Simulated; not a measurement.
# Sr2BeMgO6, r2SCAN: a self-consistent calculation at fixed positions

Program: an electronic-structure code (development build), plane waves with its own PAW datasets. The cell is a known structure type with other elements put in, at an estimated volume, with no exact symmetry. It was generated, and needn't be a real material.

## Input

Lengths are in Å, energies in eV and positions fractional. Keys for the starting density, mixing and convergence are left out.

```yaml
crystal:
  lattice:
    - [-0.02061027, 5.41146318, -0.0015429]
    - [5.35650148, -0.02096801, -0.01961498]
    - [2.68005795, 2.69572874, -3.8063927]
  atoms:
    - { symbol: Sr, position: [0.23492, 0.744386, 0.498425] }
    - { symbol: Sr, position: [0.749277, 0.239938, 0.493279] }
    - { symbol: Be, position: [0.992591, 0.001081, 0.011465] }
    - { symbol: Mg, position: [0.51407, 0.51606, 0.976392] }
    - { symbol: O, position: [0.244433, 0.237045, 0.512849] }
    - { symbol: O, position: [0.744041, 0.757467, 0.498798] }
    - { symbol: O, position: [0.203888, 0.257435, 0.016972] }
    - { symbol: O, position: [0.780991, 0.733954, 0.993015] }
    - { symbol: O, position: [0.269903, 0.784991, 0.988909] }
    - { symbol: O, position: [0.7357, 0.206, 0.013221] }
kpoints:
  mp_grid: { grid: [4, 4, 5], shift: [0.0, 0.0, 0.5] }
magnetization:
  spin_polarized: false
scf:
  occupations: { method: fermi_dirac }
  lower_state_search: "off"
hamiltonian:
  pseudopotentials: { kind: paw }
  xc: r2scan
basis:
  ecutwfc: 500
```

## Result

- Free energy: -12544.9218 eV per cell, -1254.4922 eV per atom (its zero depends on the PAW datasets)
- Energy extrapolated to zero smearing: -12544.7364 eV per cell
- Valence electrons: 68
- k-points at the start of the run: 42
- Spin: not polarised

Electrons near each atom are the smooth valence density's integral over a sphere (radii in Å: Sr 1.40, Be 1.31, Mg 1.40, O 0.95). The spheres may overlap, only waves up to 11 Å⁻¹ are summed, and the values aren't ionic charges.

| Atom | Electrons |
|---|---|
| Sr 1 | 8.10 |
| Sr 2 | 8.12 |
| Be 3 | 3.06 |
| Mg 4 | 10.65 |
| O 5 | 5.55 |
| O 6 | 5.64 |
| O 7 | 5.60 |
| O 8 | 5.59 |
| O 9 | 5.59 |
| O 10 | 5.59 |

Long-wave Fourier components of the smooth valence density, as its integral over the cell times exp(-iG·r), in electrons:

| h k l | d, Å | Re | Im |
|---|---|---|---|
| 1 0 1 | 4.407 | -5.69 | -0.55 |
| 1 0 0 | 4.405 | -5.22 | 0.98 |
| 0 1 1 | 4.391 | -7.61 | -0.47 |
| 0 1 0 | 4.362 | -4.49 | 0.93 |
| 1 -1 0 | 3.822 | 6.51 | 1.00 |
| 0 0 1 | 3.796 | 6.80 | 0.78 |
| 1 1 1 | 3.792 | 6.66 | -2.06 |
| 2 0 1 | 2.706 | 7.71 | 0.99 |
| 1 -1 -1 | 2.699 | 6.29 | -0.82 |
| 1 1 2 | 2.690 | 6.65 | 1.95 |
| 1 -1 1 | 2.687 | 6.82 | 1.79 |
| 0 2 1 | 2.678 | 7.73 | 0.00 |
| 1 1 0 | 2.676 | 6.34 | -1.45 |
| 2 -1 0 | 2.310 | -3.67 | 0.77 |

This state isn't known to be the ground state.
